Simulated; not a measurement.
# Cr4O6, r2SCAN: a self-consistent calculation at fixed positions

Program: an electronic-structure code (development build), plane waves with its own PAW datasets. The cell is strained, with displaced atoms. It was generated, and needn't be a real material.

## Input

Lengths are in Å, energies in eV and positions fractional. Keys for the starting density, mixing and convergence are left out.

```yaml
crystal:
  lattice:
    - [5.2402813, -0.01166016, 0.01038481]
    - [2.99614659, 4.27830252, 0.01787906]
    - [3.01013796, 1.56631622, 3.999872]
  atoms:
    - { symbol: Cr, position: [0.09829262, 0.09408252, 0.10895404] }
    - { symbol: Cr, position: [0.40359699, 0.40342577, 0.39580638] }
    - { symbol: Cr, position: [0.89025916, 0.90576956, 0.89800258] }
    - { symbol: Cr, position: [0.60107548, 0.60040927, 0.6042748] }
    - { symbol: O, position: [0.69237125, 0.80773021, 0.25096257] }
    - { symbol: O, position: [0.24278697, 0.70348336, 0.80376495] }
    - { symbol: O, position: [0.81219954, 0.24282937, 0.69443034] }
    - { symbol: O, position: [0.29800808, 0.20909033, 0.74233348] }
    - { symbol: O, position: [0.7519809, 0.29790179, 0.20069825] }
    - { symbol: O, position: [0.20511227, 0.74637935, 0.3014081] }
kpoints:
  mp_grid: { grid: [5, 5, 5], shift: [0.0, 0.5, 0.5] }
magnetization:
  spin_polarized: false
scf:
  occupations: { method: fermi_dirac }
  lower_state_search: "off"
hamiltonian:
  pseudopotentials: { kind: paw }
  xc: r2scan
basis:
  ecutwfc: 500
```

## Result

- Free energy: -16909.0557 eV per cell, -1690.9056 eV per atom (its zero depends on the PAW datasets)
- Energy extrapolated to zero smearing: -16908.9637 eV per cell
- Valence electrons: 92
- k-points at the start of the run: 63
- Spin: not polarised

Electrons near each atom are the smooth valence density's integral over a sphere (radii in Å: Cr 1.40, O 0.95). The spheres may overlap, only waves up to 11 Å⁻¹ are summed, and the values aren't ionic charges.

| Atom | Electrons |
|---|---|
| Cr 1 | 19.27 |
| Cr 2 | 19.80 |
| Cr 3 | 19.64 |
| Cr 4 | 18.99 |
| O 5 | 6.69 |
| O 6 | 6.63 |
| O 7 | 6.81 |
| O 8 | 6.66 |
| O 9 | 6.79 |
| O 10 | 6.89 |

Long-wave Fourier components of the smooth valence density, as its integral over the cell times exp(-iG·r), in electrons:

| h k l | d, Å | Re | Im |
|---|---|---|---|
| 1 1 1 | 4.431 | -0.38 | -0.31 |
| 1 0 0 | 4.001 | -0.11 | 0.59 |
| 0 0 1 | 3.990 | -0.50 | -0.45 |
| 0 1 0 | 3.982 | 0.58 | 0.08 |
| 0 1 1 | 3.548 | 21.1 | 0.10 |
| 1 0 1 | 3.547 | 20.2 | 0.88 |
| 1 1 0 | 3.528 | 22.1 | 0.21 |
| 1 1 2 | 2.607 | -35.5 | 0.71 |
| 2 1 1 | 2.605 | -35.0 | 0.22 |
| 1 2 1 | 2.595 | -34.5 | 1.01 |
| 1 -1 0 | 2.421 | 24.1 | 1.53 |
| 1 0 -1 | 2.418 | 24.2 | 0.01 |
| 0 1 -1 | 2.409 | 24.1 | 0.62 |
| 2 1 2 | 2.249 | 0.06 | -1.15 |

This state isn't known to be the ground state.
